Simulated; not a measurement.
# Ag2Ho2, PBE: a self-consistent calculation at fixed positions

Program: an electronic-structure code (development build), plane waves with its own PAW datasets. The cell matches entry 1509379 of the Crystallography Open Database, at 0.999 times its volume per atom.

## Input

Lengths are in Å, energies in eV and positions fractional. Keys for the starting density, mixing and convergence are left out.

```yaml
crystal:
  lattice:
    - [3.58442362, 3.58442362, 0.0]
    - [3.58442362, -3.58442362, 0.0]
    - [0.0, 0.0, 3.58442362]
  atoms:
    - { symbol: Ag, position: [0.0, 0.0, 0.0] }
    - { symbol: Ag, position: [0.5, 0.5, 0.0] }
    - { symbol: Ho, position: [0.0, 0.5, 0.5], spin: 4, spin_axis: [1.0, 0.0, 0.0] }
    - { symbol: Ho, position: [0.5, 0.0, 0.5], spin: 4, spin_axis: [-0.5, 0.86602, 0.0] }
kpoints:
  mp_grid: { grid: [4, 4, 5], shift: [0.5, 0.5, 0.0] }
magnetization:
  noncollinear: true
  spin_orbit: false
scf:
  occupations: { method: fermi_dirac }
hamiltonian:
  pseudopotentials: { kind: paw }
  xc: pbe
basis:
  ecutwfc: 420
```

## Result

- Free energy: -37821.0492 eV per cell, -9455.2623 eV per atom (its zero depends on the PAW datasets)
- Energy extrapolated to zero smearing: -37820.9180 eV per cell
- Valence electrons: 80
- k-points at the start of the run: 9
- Spin: spinor wavefunctions
- Total spin moment of the cell: about (0.0, 0.1, 0.0) μB

Electrons near each atom are the smooth valence density's integral over a sphere (radii in Å: Ag 1.40, Ho 1.40). The spheres may overlap, only waves up to 11 Å⁻¹ are summed, and the values aren't ionic charges. The spin moments are the program's own, under a smooth weight round each atom that overlaps its neighbours', so an atom can show some of a neighbour's spin and they needn't add up to the total.

| Atom | Electrons | Spin moment (x, y, z), μB |
|---|---|---|
| Ag 1 | 18.17 | 0.00, 0.00, 0.00 |
| Ag 2 | 18.17 | 0.00, 0.00, 0.00 |
| Ho 3 | 18.87 | 3.02, -1.71, 0.00 |
| Ho 4 | 18.87 | -2.99, 1.76, 0.00 |

Long-wave Fourier components of the smooth valence density, as its integral over the cell times exp(-iG·r), in electrons:

| h k l | d, Å | Re | Im |
|---|---|---|---|
| 0 0 1 | 3.584 | -1.74 | 0.00 |
| 1 1 0 | 3.584 | -1.74 | 0.00 |
| 1 -1 0 | 3.584 | -1.74 | 0.00 |
| 0 2 0 | 2.535 | 45.6 | 0.00 |
| 1 1 1 | 2.535 | 45.6 | 0.00 |
| 1 1 -1 | 2.535 | 45.6 | 0.00 |
| 1 -1 1 | 2.535 | 45.6 | 0.00 |
| 1 -1 -1 | 2.535 | 45.6 | 0.00 |
| 2 0 0 | 2.535 | 45.6 | 0.00 |
| 0 2 1 | 2.070 | -2.34 | 0.00 |
| 0 2 -1 | 2.070 | -2.34 | 0.00 |
| 2 0 1 | 2.070 | -2.34 | 0.00 |
| 2 0 -1 | 2.070 | -2.34 | 0.00 |
| 0 0 2 | 1.792 | 30.3 | 0.00 |

This state isn't known to be the ground state. An open f shell has many self-consistent states, and a run often ends in a higher one.
